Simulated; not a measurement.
# C2GeH6, CAM-B3LYP: a self-consistent calculation at fixed positions

Program: an electronic-structure code (development build), plane waves with its own PAW datasets. The system is an isolated atom, molecule or cluster in a periodic box.

## Input

Lengths are in Å, energies in eV and positions fractional. Keys for the starting density, mixing and convergence are left out.

```yaml
crystal:
  lattice:
    - [12.672978, 0.0, 0.0]
    - [0.0, 12.66883, 0.0]
    - [0.0, 0.0, 11.306777]
  atoms:
    - { symbol: C, position: [0.542462784, 0.491305153, 0.505362815], spin: 0.0 }
    - { symbol: Ge, position: [0.41448114, 0.445808137, 0.564778996], spin: 1.0 }
    - { symbol: C, position: [0.5712194, 0.59883909, 0.50288389], spin: 1.0 }
    - { symbol: H, position: [0.60624588, 0.445126618, 0.548777933], spin: 0.0 }
    - { symbol: H, position: [0.553514675, 0.451243352, 0.412464654], spin: 0.0 }
    - { symbol: H, position: [0.343276981, 0.547883531, 0.573015561], spin: 0.0 }
    - { symbol: H, position: [0.35619408, 0.367270245, 0.501440994], spin: 0.0 }
    - { symbol: H, position: [0.546552845, 0.632729755, 0.587535346], spin: 0.0 }
    - { symbol: H, position: [0.656723019, 0.612155863, 0.491784018], spin: 0.0 }
kpoints:
  mp_grid: { grid: [1, 1, 1], shift: [0, 0, 0] }
magnetization:
  spin_polarized: true
scf:
  occupations: { method: fermi_dirac }
hamiltonian:
  pseudopotentials: { kind: paw }
  xc: cam_b3lyp
basis:
  ecutwfc: 420
```

## Result

- Free energy: -4901.8493 eV per cell, -544.6499 eV per atom (its zero depends on the PAW datasets)
- Energy extrapolated to zero smearing: -4901.8493 eV per cell
- Valence electrons: 28
- k-points at the start of the run: 1
- Spin: collinear
- Total spin moment of the cell: about 2.0 μB

Electrons near each atom are the smooth valence density's integral over a sphere (radii in Å: C 1.06, Ge 1.40, H 0.66). The spheres may overlap, only waves up to 11 Å⁻¹ are summed, and the values aren't ionic charges. The spin moments are the program's own, from other spheres that don't overlap.

| Atom | Electrons | Spin moment, μB |
|---|---|---|
| C 1 | 4.65 | 0.00 |
| Ge 2 | 13.54 | 0.04 |
| C 3 | 4.39 | 0.18 |
| H 4 | 0.85 | 0.04 |
| H 5 | 0.78 | 0.03 |
| H 6 | 0.67 | 0.02 |
| H 7 | 0.75 | 0.03 |
| H 8 | 0.88 | 0.00 |
| H 9 | 0.86 | 0.01 |

Long-wave Fourier components of the smooth valence density, as its integral over the cell times exp(-iG·r), in electrons:

| h k l | d, Å | Re | Im |
|---|---|---|---|
| 1 0 0 | 12.673 | -23.2 | -3.94 |
| 0 1 0 | 12.669 | -24.7 | -2.14 |
| 0 0 1 | 11.307 | -25.5 | 6.23 |
| 1 1 0 | 8.960 | 16.7 | 5.56 |
| 1 -1 0 | 8.960 | 24.5 | 2.03 |
| 1 0 1 | 8.437 | 24.1 | -1.81 |
| 1 0 -1 | 8.437 | 18.3 | 8.39 |
| 0 1 1 | 8.436 | 23.7 | -3.81 |
| 0 1 -1 | 8.436 | 21.2 | 7.41 |
| 1 1 1 | 7.022 | -18.8 | -0.94 |
| 1 1 -1 | 7.022 | -11.4 | -8.39 |
| 1 -1 1 | 7.022 | -24.0 | 3.71 |
| 1 -1 -1 | 7.022 | -20.7 | -7.13 |
| 2 0 0 | 6.337 | 12.0 | 5.58 |

This state isn't known to be the ground state.
